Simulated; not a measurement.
# Ba3In2O6, r2SCAN: a self-consistent calculation at fixed positions

Program: an electronic-structure code (development build), plane waves with its own PAW datasets. The cell is strained, with displaced atoms. It was generated, and needn't be a real material.

## Input

Lengths are in Å, energies in eV and positions fractional. Keys for the starting density, mixing and convergence are left out.

```yaml
crystal:
  lattice:
    - [0.038026, 4.134698, 0.011172]
    - [4.17858, 0.038026, 0.07112]
    - [1.923963, 2.057405, -10.78405]
  atoms:
    - { symbol: Ba, position: [0.492143, 0.522196, 0.007321] }
    - { symbol: Ba, position: [0.297256, 0.335614, 0.378575] }
    - { symbol: Ba, position: [0.615897, 0.659337, 0.639308] }
    - { symbol: In, position: [0.084657, 0.062755, 0.801083] }
    - { symbol: In, position: [0.892314, 0.956397, 0.200549] }
    - { symbol: O, position: [0.612369, 0.0821, 0.832269] }
    - { symbol: O, position: [0.099374, 0.611192, 0.830487] }
    - { symbol: O, position: [0.410895, 0.845614, 0.174059] }
    - { symbol: O, position: [0.911534, 0.446061, 0.152899] }
    - { symbol: O, position: [0.182119, 0.207837, 0.612593] }
    - { symbol: O, position: [0.802786, 0.820643, 0.3774] }
kpoints:
  mp_grid: { grid: [5, 4, 2], shift: [0.5, 0.5, 0.5] }
magnetization:
  spin_polarized: false
scf:
  occupations: { method: fermi_dirac, width: 0.0105 }
  lower_state_search: "off"
hamiltonian:
  pseudopotentials: { kind: paw }
  xc: r2scan
basis:
  ecutwfc: 500
```

## Result

- Free energy: -32537.4781 eV per cell, -2957.9526 eV per atom (its zero depends on the PAW datasets)
- Energy extrapolated to zero smearing: -32537.4781 eV per cell
- Valence electrons: 92
- k-points at the start of the run: 20
- Spin: not polarised

Electrons near each atom are the smooth valence density's integral over a sphere (radii in Å: Ba 1.40, In 1.40, O 0.95). The spheres may overlap, only waves up to 11 Å⁻¹ are summed, and the values aren't ionic charges.

| Atom | Electrons |
|---|---|
| Ba 1 | 7.47 |
| Ba 2 | 7.37 |
| Ba 3 | 7.38 |
| In 4 | 12.17 |
| In 5 | 11.93 |
| O 6 | 5.74 |
| O 7 | 5.77 |
| O 8 | 5.70 |
| O 9 | 5.71 |
| O 10 | 5.68 |
| O 11 | 5.70 |

Long-wave Fourier components of the smooth valence density, as its integral over the cell times exp(-iG·r), in electrons:

| h k l | d, Å | Re | Im |
|---|---|---|---|
| 0 0 1 | 10.820 | 7.54 | 0.17 |
| 0 0 2 | 5.410 | -21.3 | -0.54 |
| 0 1 0 | 4.127 | 8.62 | 2.71 |
| 0 1 1 | 4.075 | 7.50 | 3.36 |
| 1 0 0 | 4.064 | 8.39 | -0.20 |
| 1 0 1 | 4.057 | 10.5 | 1.75 |
| 0 1 -1 | 3.669 | -7.87 | 1.72 |
| 0 0 3 | 3.607 | -16.4 | -2.01 |
| 1 0 -1 | 3.595 | -9.17 | 1.92 |
| 1 0 2 | 3.579 | -10.6 | 0.28 |
| 0 1 2 | 3.562 | -14.5 | 1.55 |
| 0 1 -2 | 3.058 | -16.2 | -5.71 |
| 1 0 -2 | 2.997 | -14.0 | -3.06 |
| 1 0 3 | 2.982 | -15.3 | -1.88 |

This state isn't known to be the ground state.
